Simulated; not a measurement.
# Cs2I6Au2, r2SCAN: a self-consistent calculation at fixed positions

Program: an electronic-structure code (development build), plane waves with its own PAW datasets. The cell is a known structure type with other elements put in, at an estimated volume, with no exact symmetry. It was generated, and needn't be a real material.

## Input

Lengths are in Å, energies in eV and positions fractional. Keys for the starting density, mixing and convergence are left out.

```yaml
crystal:
  lattice:
    - [4.10009488, 7.27187479, -0.12383752]
    - [-4.04925949, 7.24252532, -0.17170764]
    - [0.0399152, -0.14227784, 6.8376316]
  atoms:
    - { symbol: Cs, position: [0.322606, 0.303984, 0.265107] }
    - { symbol: Cs, position: [0.671382, 0.667748, 0.772407] }
    - { symbol: I, position: [0.187129, 0.639209, 0.754633] }
    - { symbol: I, position: [0.31838, 0.881498, 0.296931] }
    - { symbol: I, position: [0.174649, 0.165528, 0.785307] }
    - { symbol: I, position: [0.844031, 0.303113, 0.246824] }
    - { symbol: I, position: [0.704042, 0.168426, 0.755853] }
    - { symbol: I, position: [0.805802, 0.825338, 0.254213] }
    - { symbol: Au, position: [0.993129, 0.030289, 0.001369] }
    - { symbol: Au, position: [0.025485, 0.998179, 0.549127] }
kpoints:
  mp_grid: { grid: [3, 3, 3], shift: [0.0, 0.5, 0.0] }
magnetization:
  spin_polarized: false
scf:
  occupations: { method: fermi_dirac }
  lower_state_search: "off"
hamiltonian:
  pseudopotentials: { kind: paw }
  xc: r2scan
basis:
  ecutwfc: 500
```

## Result

- Free energy: -82872.9413 eV per cell, -8287.2941 eV per atom (its zero depends on the PAW datasets)
- Energy extrapolated to zero smearing: -82872.8412 eV per cell
- Valence electrons: 158
- k-points at the start of the run: 14
- Spin: not polarised

Electrons near each atom are the smooth valence density's integral over a sphere (radii in Å: Cs 1.40, I 1.40, Au 1.40). The spheres may overlap, only waves up to 11 Å⁻¹ are summed, and the values aren't ionic charges.

| Atom | Electrons |
|---|---|
| Cs 1 | 6.68 |
| Cs 2 | 6.67 |
| I 3 | 15.06 |
| I 4 | 15.09 |
| I 5 | 15.14 |
| I 6 | 15.17 |
| I 7 | 15.14 |
| I 8 | 15.07 |
| Au 9 | 17.86 |
| Au 10 | 17.79 |

Long-wave Fourier components of the smooth valence density, as the integral over the cell of the density times exp(-iG·r), in electrons:

| h k l | d, Å | Re | Im |
|---|---|---|---|
| 1 1 0 | 7.252 | 38.4 | -9.86 |
| 1 0 0 | 7.127 | 43.8 | -2.00 |
| 0 1 0 | 7.082 | 46.9 | -8.70 |
| 0 0 1 | 6.833 | 0.95 | 5.18 |
| 1 1 -1 | 5.079 | 13.3 | -11.1 |
| 0 1 -1 | 4.994 | -12.3 | -4.90 |
| 1 0 -1 | 4.957 | -10.8 | 0.23 |
| 1 0 1 | 4.908 | 18.5 | 10.1 |
| 1 1 1 | 4.874 | -15.7 | 11.5 |
| 0 1 1 | 4.844 | 9.38 | -10.9 |
| 2 1 0 | 4.172 | 14.7 | -1.52 |
| 1 2 0 | 4.144 | 10.9 | -23.9 |
| 1 -1 0 | 4.074 | 14.6 | 5.95 |
| 2 2 0 | 3.626 | -1.62 | -6.26 |

This state isn't known to be the ground state.
